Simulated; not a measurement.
# Pd2H8Rb4, r2SCAN: a self-consistent calculation at fixed positions

Program: an electronic-structure code (development build), plane waves with its own PAW datasets. The cell is strained, with displaced atoms. It was generated, and needn't be a real material.

## Input

Lengths are in Å, energies in eV and positions fractional. Keys for the starting density, mixing and convergence are left out.

```yaml
crystal:
  lattice:
    - [5.890764, 0.003873, 0.031742]
    - [0.003873, 5.869046, 0.012875]
    - [0.046276, 0.01877, 8.551077]
  atoms:
    - { symbol: Pd, position: [0.004449, 0.009304, 0.982888] }
    - { symbol: Pd, position: [0.468826, 0.51173, 0.500696] }
    - { symbol: H, position: [0.230692, 0.179069, 0.979243] }
    - { symbol: H, position: [0.297739, 0.683739, 0.499524] }
    - { symbol: H, position: [0.825135, 0.791284, 0.98541] }
    - { symbol: H, position: [0.710741, 0.303171, 0.500166] }
    - { symbol: H, position: [0.999131, 0.975168, 0.194901] }
    - { symbol: H, position: [0.494544, 0.492876, 0.687387] }
    - { symbol: H, position: [0.493042, 0.512854, 0.300623] }
    - { symbol: H, position: [0.997456, 0.99272, 0.796526] }
    - { symbol: Rb, position: [0.981812, 0.490966, 0.239785] }
    - { symbol: Rb, position: [0.992595, 0.518097, 0.741576] }
    - { symbol: Rb, position: [0.502846, 0.995757, 0.243252] }
    - { symbol: Rb, position: [0.488923, 0.992219, 0.762948] }
kpoints:
  mp_grid: { grid: [3, 3, 2], shift: [0.0, 0.5, 0.5] }
magnetization:
  spin_polarized: false
scf:
  occupations: { method: cold, width: 0.0957 }
  lower_state_search: "off"
hamiltonian:
  pseudopotentials: { kind: paw }
  xc: r2scan
basis:
  ecutwfc: 500
```

## Result

- Free energy: -27214.9456 eV per cell, -1943.9247 eV per atom (its zero depends on the PAW datasets)
- Energy extrapolated to zero smearing: -27214.9456 eV per cell
- Valence electrons: 80
- k-points at the start of the run: 9
- Spin: not polarised

Electrons near each atom are the smooth valence density's integral over a sphere (radii in Å: Pd 1.40, H 0.66, Rb 1.40). The spheres may overlap, only waves up to 11 Å⁻¹ are summed, and the values aren't ionic charges.

| Atom | Electrons |
|---|---|
| Pd 1 | 17.62 |
| Pd 2 | 17.74 |
| H 3 | 0.68 |
| H 4 | 0.83 |
| H 5 | 0.68 |
| H 6 | 0.62 |
| H 7 | 0.63 |
| H 8 | 0.70 |
| H 9 | 0.66 |
| H 10 | 0.70 |
| Rb 11 | 7.46 |
| Rb 12 | 7.47 |
| Rb 13 | 7.46 |
| Rb 14 | 7.47 |

Long-wave Fourier components of the smooth valence density, as its integral over the cell times exp(-iG·r), in electrons:

| h k l | d, Å | Re | Im |
|---|---|---|---|
| 0 0 1 | 8.551 | 0.86 | 2.09 |
| 1 0 0 | 5.891 | 0.31 | -2.95 |
| 0 1 0 | 5.869 | 0.01 | 1.38 |
| 1 0 1 | 4.875 | 32.7 | 4.10 |
| 0 1 1 | 4.849 | 32.6 | -0.18 |
| 0 1 -1 | 4.829 | 34.3 | -3.52 |
| 1 0 -1 | 4.827 | 30.4 | 0.68 |
| 0 0 2 | 4.275 | 5.75 | 2.24 |
| 1 1 0 | 4.160 | 9.34 | -0.44 |
| 1 -1 0 | 4.155 | 8.87 | 2.78 |
| 1 1 1 | 3.757 | -4.56 | -1.50 |
| 1 -1 1 | 3.744 | 3.64 | -2.10 |
| 1 -1 -1 | 3.731 | 1.91 | -5.54 |
| 1 1 -1 | 3.725 | -3.42 | -4.06 |

This state isn't known to be the ground state.
